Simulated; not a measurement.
# Gd2Al2B2, a composed functional: a self-consistent calculation at fixed positions

Program: an electronic-structure code (development build), plane waves with its own PAW datasets. The cell is a known structure type with other elements put in, at an estimated volume. It was generated, and needn't be a real material.

## Input

Lengths are in Å, energies in eV and positions fractional. Keys for the starting density, mixing and convergence are left out.

```yaml
crystal:
  lattice:
    - [3.555123, 0.0, 0.0]
    - [1.777561, -7.7207, 0.0]
    - [0.0, 0.0, -3.444525]
  atoms:
    - { symbol: Gd, position: [0.91002, 0.17996, 0.75] }
    - { symbol: Gd, position: [0.08998, 0.82004, 0.25] }
    - { symbol: Al, position: [0.30058, 0.39884, 0.25] }
    - { symbol: Al, position: [0.69942, 0.60116, 0.75] }
    - { symbol: B, position: [0.4645, 0.071, 0.25] }
    - { symbol: B, position: [0.5355, 0.929, 0.75] }
kpoints:
  mp_grid: { grid: [5, 3, 5], shift: [0.0, 0.5, 0.5] }
magnetization:
  spin_polarized: false
scf:
  occupations: { method: fermi_dirac }
  lower_state_search: standard
hamiltonian:
  pseudopotentials: { kind: paw }
  xc: { exchange: r2scan, correlation: pbe }
basis:
  ecutwfc: 500
```

## Result

- Free energy: -20068.1164 eV per cell, -3344.6861 eV per atom (its zero depends on the PAW datasets)
- Energy extrapolated to zero smearing: -20067.9776 eV per cell
- Valence electrons: 48
- k-points at the start of the run: 38 (the crystal's symmetry wasn't imposed)
- Spin: not polarised

Electrons near each atom are the smooth valence density's integral over a sphere (radii in Å: Gd 1.40, Al 1.40, B 1.15). The spheres may overlap, only waves up to 11 Å⁻¹ are summed, and the values aren't ionic charges.

| Atom | Electrons |
|---|---|
| Gd 1 | 16.13 |
| Gd 2 | 16.13 |
| Al 3 | 2.03 |
| Al 4 | 2.03 |
| B 5 | 2.83 |
| B 6 | 2.83 |

Long-wave Fourier components of the smooth valence density, as its integral over the cell times exp(-iG·r), in electrons:

| h k l | d, Å | Re | Im |
|---|---|---|---|
| 0 1 0 | 7.721 | 15.0 | 0.00 |
| 0 2 0 | 3.860 | -12.9 | 0.00 |
| 1 0 0 | 3.465 | 16.1 | 0.00 |
| 1 1 0 | 3.465 | 16.1 | 0.00 |
| 0 1 1 | 3.146 | 17.7 | 0.01 |
| 0 1 -1 | 3.146 | -17.7 | 0.01 |
| 1 -1 0 | 2.925 | -3.98 | 0.00 |
| 1 2 0 | 2.925 | -3.99 | 0.00 |
| 0 3 0 | 2.574 | -17.1 | 0.00 |
| 0 2 1 | 2.570 | 12.4 | -0.02 |
| 0 2 -1 | 2.570 | -12.4 | -0.02 |
| 1 0 1 | 2.443 | -9.76 | 0.00 |
| 1 0 -1 | 2.443 | 9.76 | 0.00 |
| 1 1 1 | 2.443 | 9.76 | 0.00 |

This state isn't known to be the ground state.
